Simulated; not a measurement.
# TiB2, ωPBEh: a self-consistent calculation at fixed positions

Program: an electronic-structure code (development build), plane waves with its own PAW datasets. The cell is strained, with displaced atoms. It was generated, and needn't be a real material.

## Input

Lengths are in Å, energies in eV and positions fractional. Keys for the starting density, mixing and convergence are left out.

```yaml
crystal:
  lattice:
    - [1.500166, 2.581101, -0.038214]
    - [-1.536036, 2.601811, -0.032033]
    - [-0.006602, -0.043323, 3.245817]
  atoms:
    - { symbol: Ti, position: [0.043043, 0.91957, 0.004894], spin: 1.0 }
    - { symbol: B, position: [0.298238, 0.307774, 0.506316] }
    - { symbol: B, position: [0.672818, 0.638448, 0.503142] }
kpoints:
  mp_grid: { grid: [4, 4, 3], shift: [0, 0, 0] }
magnetization:
  spin_polarized: true
scf:
  occupations: { method: gaussian, width: 0.1935 }
hamiltonian:
  pseudopotentials: { kind: paw }
  xc: wpbeh
basis:
  ecutwfc: 420
```

## Result

The hybrid ran on the mesh above. Its free energy and density were then corrected to a 7×7×6 mesh, by adding the change that a PBE run showed between the two meshes.

- Free energy: -2815.2228 eV per cell, -938.4076 eV per atom (its zero depends on the PAW datasets)
- Valence electrons: 18
- k-points at the start of the run: 26
- Spin: collinear, with every site's spin moment under 0.01 μB

Electrons near each atom are the smooth valence density's integral over a sphere (radii in Å: Ti 1.40, B 1.15). The spheres may overlap, only waves up to 11 Å⁻¹ are summed, and the values aren't ionic charges.

| Atom | Electrons |
|---|---|
| Ti 1 | 11.44 |
| B 2 | 3.50 |
| B 3 | 3.50 |

Long-wave Fourier components of the smooth valence density, as its integral over the cell times exp(-iG·r), in electrons:

| h k l | d, Å | Re | Im |
|---|---|---|---|
| 0 0 1 | 3.245 | 4.59 | -0.14 |
| 0 1 0 | 2.635 | 4.47 | 2.95 |
| 1 0 0 | 2.604 | 5.31 | -1.80 |
| 1 1 0 | 2.591 | 4.85 | 1.13 |
| 0 1 -1 | 2.056 | 4.84 | 2.63 |
| 1 1 -1 | 2.052 | 5.47 | 1.51 |
| 1 0 -1 | 2.048 | 5.16 | -1.10 |
| 0 1 1 | 2.036 | 4.92 | 2.28 |
| 1 0 1 | 2.014 | 4.96 | -1.38 |
| 1 1 1 | 1.998 | 5.26 | 1.11 |
| 0 0 2 | 1.623 | 3.80 | -0.23 |
| 1 -1 0 | 1.518 | 2.23 | -2.11 |
| 1 2 0 | 1.510 | 2.32 | 2.05 |
| 2 1 0 | 1.492 | 2.95 | -0.08 |

This state isn't known to be the ground state.
